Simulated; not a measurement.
# Sr3As3Na3, PBE with spin-orbit coupling: a self-consistent calculation at fixed positions

Program: an electronic-structure code (development build), plane waves with its own PAW datasets. The cell is a crystal's, with a point defect. It was generated, and needn't be a real material.

## Input

Lengths are in Å, energies in eV and positions fractional. Keys for the starting density, mixing and convergence are left out.

```yaml
crystal:
  lattice:
    - [4.093265, 6.900825, 0.027841]
    - [-3.945363, 6.815434, 0.001298]
    - [0.015545, 0.009852, 4.654346]
  atoms:
    - { symbol: Sr, position: [0.579118, 0.408876, 0.476441] }
    - { symbol: Sr, position: [0.394596, 0.997353, 0.539803] }
    - { symbol: Sr, position: [0.973603, 0.60394, 0.506831] }
    - { symbol: As, position: [0.000861, 0.019416, 0.498678] }
    - { symbol: Na, position: [0.334312, 0.335853, 0.011873] }
    - { symbol: As, position: [0.676775, 0.686569, 0.966516] }
    - { symbol: As, position: [0.248245, 0.745239, 0.012377] }
    - { symbol: Na, position: [0.770155, 0.01514, 0.037563] }
    - { symbol: Na, position: [0.975549, 0.228549, 0.990867] }
kpoints:
  mp_grid: { grid: [3, 3, 4], shift: [0.5, 0.0, 0.5] }
magnetization:
  noncollinear: true
  spin_orbit: true
scf:
  occupations: { method: fermi_dirac }
hamiltonian:
  pseudopotentials: { kind: paw_fr }
  xc: pbe
basis:
  ecutwfc: 420
```

## Result

- Free energy: -29665.6424 eV per cell, -3296.1825 eV per atom (its zero depends on the PAW datasets)
- Energy extrapolated to zero smearing: -29665.5431 eV per cell
- Valence electrons: 102
- k-points at the start of the run: 18
- Spin: spinor wavefunctions, with every site's spin moment under 0.01 μB

Electrons near each atom are the smooth valence density's integral over a sphere (radii in Å: Sr 1.40, As 1.40, Na 1.40). The spheres may overlap, only waves up to 11 Å⁻¹ are summed, and the values aren't ionic charges.

| Atom | Electrons |
|---|---|
| Sr 1 | 8.01 |
| Sr 2 | 8.03 |
| Sr 3 | 8.02 |
| As 4 | 13.95 |
| Na 5 | 8.43 |
| As 6 | 13.96 |
| As 7 | 13.76 |
| Na 8 | 8.38 |
| Na 9 | 8.39 |

Long-wave Fourier components of the smooth valence density, as the integral over the cell of the density times exp(-iG·r), in electrons:

| h k l | d, Å | Re | Im |
|---|---|---|---|
| 1 0 0 | 7.000 | 7.29 | 1.11 |
| 0 1 0 | 6.870 | 7.82 | 9.49 |
| 1 1 0 | 6.857 | 13.2 | -4.96 |
| 0 0 1 | 4.654 | 14.9 | 0.61 |
| 1 -1 0 | 4.019 | 13.2 | 3.69 |
| 2 1 0 | 4.011 | 17.6 | -10.4 |
| 1 2 0 | 3.938 | 17.9 | -4.25 |
| 1 0 1 | 3.890 | -9.08 | -0.47 |
| 1 0 -1 | 3.862 | -7.69 | 1.24 |
| 0 1 -1 | 3.860 | -5.97 | 9.34 |
| 1 1 1 | 3.858 | 1.75 | -4.85 |
| 0 1 1 | 3.847 | -10.5 | 8.60 |
| 1 1 -1 | 3.844 | -8.79 | 4.86 |
| 2 0 0 | 3.500 | -0.97 | 3.49 |

This state isn't known to be the ground state.
